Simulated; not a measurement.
# B6RhAs2, r2SCAN: a self-consistent calculation at fixed positions

Program: an electronic-structure code (development build), plane waves with its own PAW datasets. The cell is a known structure type with other elements put in, then strained and with its atoms displaced. It was generated, and needn't be a real material.

## Input

Lengths are in Å, energies in eV and positions fractional. Keys for the starting density, mixing and convergence are left out.

```yaml
crystal:
  lattice:
    - [3.033592, 5.278357, 0.020631]
    - [-3.040402, 5.282289, -0.006261]
    - [0.013372, 0.004125, 3.014137]
  atoms:
    - { symbol: B, position: [0.28128, 0.691485, 0.958747] }
    - { symbol: B, position: [0.728054, 0.077209, 0.049571] }
    - { symbol: B, position: [0.005531, 0.225941, 0.01704] }
    - { symbol: B, position: [0.56938, 0.37534, 0.567176] }
    - { symbol: B, position: [0.3721, 0.997099, 0.454648] }
    - { symbol: B, position: [0.015984, 0.575006, 0.550903] }
    - { symbol: Rh, position: [0.013146, 0.991962, 0.422493] }
    - { symbol: As, position: [0.336786, 0.33797, 0.00165] }
    - { symbol: As, position: [0.642471, 0.683155, 0.000561] }
kpoints:
  mp_grid: { grid: [4, 4, 6], shift: [0.5, 0.5, 0.5] }
magnetization:
  spin_polarized: false
scf:
  occupations: { method: fermi_dirac, width: 0.0119 }
  lower_state_search: "off"
hamiltonian:
  pseudopotentials: { kind: paw }
  xc: r2scan
basis:
  ecutwfc: 500
```

## Result

- Free energy: -17070.2495 eV per cell, -1896.6944 eV per atom (its zero depends on the PAW datasets)
- Energy extrapolated to zero smearing: -17070.2488 eV per cell
- Valence electrons: 65
- k-points at the start of the run: 48
- Spin: not polarised

Electrons near each atom are the smooth valence density's integral over a sphere (radii in Å: B 1.15, Rh 1.40, As 1.40). The spheres may overlap, only waves up to 11 Å⁻¹ are summed, and the values aren't ionic charges.

| Atom | Electrons |
|---|---|
| B 1 | 2.80 |
| B 2 | 2.91 |
| B 3 | 2.85 |
| B 4 | 2.71 |
| B 5 | 2.54 |
| B 6 | 2.41 |
| Rh 7 | 17.09 |
| As 8 | 14.84 |
| As 9 | 14.22 |

Long-wave Fourier components of the smooth valence density, as its integral over the cell times exp(-iG·r), in electrons:

| h k l | d, Å | Re | Im |
|---|---|---|---|
| 1 1 0 | 5.280 | 4.64 | 0.14 |
| 0 1 0 | 5.268 | 2.59 | -0.15 |
| 1 0 0 | 5.262 | -0.23 | -3.09 |
| 1 2 0 | 3.047 | 29.2 | -2.83 |
| 2 1 0 | 3.044 | 27.1 | -0.17 |
| 1 -1 0 | 3.037 | 27.3 | 1.74 |
| 0 0 1 | 3.014 | 10.7 | -4.89 |
| 2 2 0 | 2.640 | -0.91 | 0.95 |
| 0 2 0 | 2.634 | -0.30 | 0.74 |
| 2 0 0 | 2.631 | 3.83 | -2.27 |
| 1 0 1 | 2.626 | -17.7 | -4.09 |
| 0 1 -1 | 2.623 | -15.5 | 5.57 |
| 1 1 1 | 2.621 | -15.0 | -3.71 |
| 1 1 -1 | 2.615 | -14.1 | 4.28 |

This state isn't known to be the ground state.
